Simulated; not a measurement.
# Mn4Ir4Li2O2Ag, a composed functional: a self-consistent calculation at fixed positions

Program: an electronic-structure code (development build), plane waves with its own PAW datasets. The cell is a stack of two films. It was generated, and needn't be a real material.

## Input

Lengths are in Å, energies in eV and positions fractional. Keys for the starting density, mixing and convergence are left out.

```yaml
crystal:
  lattice:
    - [3.836872, -0.000926, 0.036968]
    - [0.00085, -3.491787, -0.012611]
    - [0.132842, 0.049395, 13.663912]
  atoms:
    - { symbol: Mn, position: [0.225014, 0.773627, 0.078915] }
    - { symbol: Mn, position: [0.251098, 0.742529, 0.406706] }
    - { symbol: Mn, position: [0.24844, 0.273863, 0.235562] }
    - { symbol: Mn, position: [0.243998, 0.261762, 0.552952] }
    - { symbol: Ir, position: [0.759039, 0.242533, 0.083554] }
    - { symbol: Ir, position: [0.767498, 0.242285, 0.402243] }
    - { symbol: Ir, position: [0.732864, 0.766366, 0.242833] }
    - { symbol: Ir, position: [0.735921, 0.762921, 0.555637] }
    - { symbol: Li, position: [0.993602, 0.084907, 0.88436] }
    - { symbol: Li, position: [0.488942, 0.55012, 0.837793] }
    - { symbol: O, position: [0.503084, 0.079376, 0.929976] }
    - { symbol: O, position: [0.000914, 0.551708, 0.798318] }
    - { symbol: Ag, position: [0.999697, 0.061148, 0.69927] }
kpoints:
  mp_grid: { grid: [5, 5, 2], shift: [0.0, 0.5, 0.5] }
magnetization:
  spin_polarized: false
scf:
  occupations: { method: fermi_dirac, width: 0.01 }
  lower_state_search: "off"
hamiltonian:
  pseudopotentials: { kind: paw }
  xc: { exchange: { rpbe: 0.81, pbe: 0.19 }, correlation: lda }
basis:
  ecutwfc: 420
```

## Result

- Free energy: -73076.1090 eV per cell, -5621.2392 eV per atom (its zero depends on the PAW datasets)
- Energy extrapolated to zero smearing: -73076.1064 eV per cell
- Valence electrons: 165
- k-points at the start of the run: 25
- Spin: not polarised

Electrons near each atom are the smooth valence density's integral over a sphere (radii in Å: Mn 1.40, Ir 1.40, Li 1.40, O 0.95, Ag 1.40). The spheres may overlap, only waves up to 11 Å⁻¹ are summed, and the values aren't ionic charges.

| Atom | Electrons |
|---|---|
| Mn 1 | 14.43 |
| Mn 2 | 14.65 |
| Mn 3 | 14.57 |
| Mn 4 | 14.77 |
| Ir 5 | 15.88 |
| Ir 6 | 16.03 |
| Ir 7 | 15.97 |
| Ir 8 | 16.05 |
| Li 9 | 3.37 |
| Li 10 | 3.25 |
| O 11 | 5.55 |
| O 12 | 5.65 |
| Ag 13 | 18.32 |

Long-wave Fourier components of the smooth valence density, as its integral over the cell times exp(-iG·r), in electrons:

| h k l | d, Å | Re | Im |
|---|---|---|---|
| 0 0 1 | 13.662 | -20.8 | -23.4 |
| 0 0 2 | 6.831 | 3.44 | -17.5 |
| 0 0 3 | 4.554 | -5.60 | -8.52 |
| 1 0 0 | 3.836 | 16.7 | 1.12 |
| 1 0 1 | 3.712 | -4.63 | 14.6 |
| 1 0 -1 | 3.675 | -5.98 | -15.2 |
| 0 1 0 | 3.492 | 14.1 | -6.41 |
| 0 0 4 | 3.415 | 0.79 | -8.39 |
| 0 1 -1 | 3.389 | -3.40 | -9.35 |
| 0 1 1 | 3.377 | 4.30 | 7.44 |
| 1 0 2 | 3.373 | -15.0 | -10.7 |
| 1 0 -2 | 3.318 | -13.8 | 7.97 |
| 0 1 -2 | 3.118 | 1.99 | 10.1 |
| 0 1 2 | 3.100 | -3.51 | -6.36 |

This state isn't known to be the ground state.
